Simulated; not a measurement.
# Mo6NaSe8, PBEsol: a self-consistent calculation at fixed positions

Program: an electronic-structure code (development build), plane waves with its own PAW datasets. The cell is strained, with displaced atoms. It was generated, and needn't be a real material.

## Input

Lengths are in Å, energies in eV and positions fractional. Keys for the starting density, mixing and convergence are left out.

```yaml
crystal:
  lattice:
    - [4.819476, 2.774364, 3.959826]
    - [-4.71813, 2.675445, 3.905616]
    - [-0.034993, -5.506679, 3.97296]
  atoms:
    - { symbol: Mo, position: [0.427969, 0.556319, 0.230872] }
    - { symbol: Mo, position: [0.247834, 0.395515, 0.561493] }
    - { symbol: Mo, position: [0.565432, 0.238134, 0.40945] }
    - { symbol: Mo, position: [0.600551, 0.438303, 0.758677] }
    - { symbol: Mo, position: [0.768355, 0.568908, 0.449995] }
    - { symbol: Mo, position: [0.471412, 0.757712, 0.598163] }
    - { symbol: Na, position: [0.003995, 0.993077, 0.968299] }
    - { symbol: Se, position: [0.769114, 0.397072, 0.14096] }
    - { symbol: Se, position: [0.113006, 0.761639, 0.371407] }
    - { symbol: Se, position: [0.371748, 0.150743, 0.765575] }
    - { symbol: Se, position: [0.260442, 0.617578, 0.866043] }
    - { symbol: Se, position: [0.884583, 0.273877, 0.617502] }
    - { symbol: Se, position: [0.632567, 0.873405, 0.246673] }
    - { symbol: Se, position: [0.21588, 0.230301, 0.205785] }
    - { symbol: Se, position: [0.775947, 0.763389, 0.749156] }
kpoints:
  mp_grid: { grid: [3, 3, 3], shift: [0.5, 0.5, 0.0] }
magnetization:
  spin_polarized: false
scf:
  occupations: { method: fermi_dirac, width: 0.0136 }
  lower_state_search: "off"
hamiltonian:
  pseudopotentials: { kind: paw }
  xc: pbesol
basis:
  ecutwfc: 420
```

## Result

- Free energy: -74261.2076 eV per cell, -4950.7472 eV per atom (its zero depends on the PAW datasets)
- Energy extrapolated to zero smearing: -74261.2043 eV per cell
- Valence electrons: 221
- k-points at the start of the run: 14
- Spin: not polarised

Electrons near each atom are the smooth valence density's integral over a sphere (radii in Å: Mo 1.40, Na 1.40, Se 1.40). The spheres may overlap, only waves up to 11 Å⁻¹ are summed, and the values aren't ionic charges.

| Atom | Electrons |
|---|---|
| Mo 1 | 12.77 |
| Mo 2 | 12.91 |
| Mo 3 | 12.87 |
| Mo 4 | 13.10 |
| Mo 5 | 13.26 |
| Mo 6 | 12.92 |
| Na 7 | 8.33 |
| Se 8 | 15.24 |
| Se 9 | 14.95 |
| Se 10 | 15.32 |
| Se 11 | 15.17 |
| Se 12 | 15.37 |
| Se 13 | 15.12 |
| Se 14 | 15.00 |
| Se 15 | 15.41 |

Long-wave Fourier components of the smooth valence density, as its integral over the cell times exp(-iG·r), in electrons:

| h k l | d, Å | Re | Im |
|---|---|---|---|
| 1 0 0 | 6.827 | -26.2 | 4.83 |
| 0 0 1 | 6.789 | -29.5 | 2.32 |
| 0 1 0 | 6.682 | -35.7 | -2.52 |
| 1 0 1 | 4.829 | 8.75 | -10.3 |
| 0 1 1 | 4.813 | 10.3 | -2.52 |
| 1 0 -1 | 4.799 | 5.85 | -6.17 |
| 1 1 0 | 4.783 | 2.40 | -5.52 |
| 1 -1 0 | 4.768 | 17.3 | -3.73 |
| 0 1 -1 | 4.713 | 11.4 | 1.49 |
| 1 1 1 | 3.946 | 7.84 | -0.26 |
| 1 -1 -1 | 3.921 | 11.1 | -1.87 |
| 1 -1 1 | 3.882 | 9.63 | 6.43 |
| 1 1 -1 | 3.875 | 10.7 | 1.70 |
| 2 0 0 | 3.413 | -31.3 | -0.19 |

This state isn't known to be the ground state.
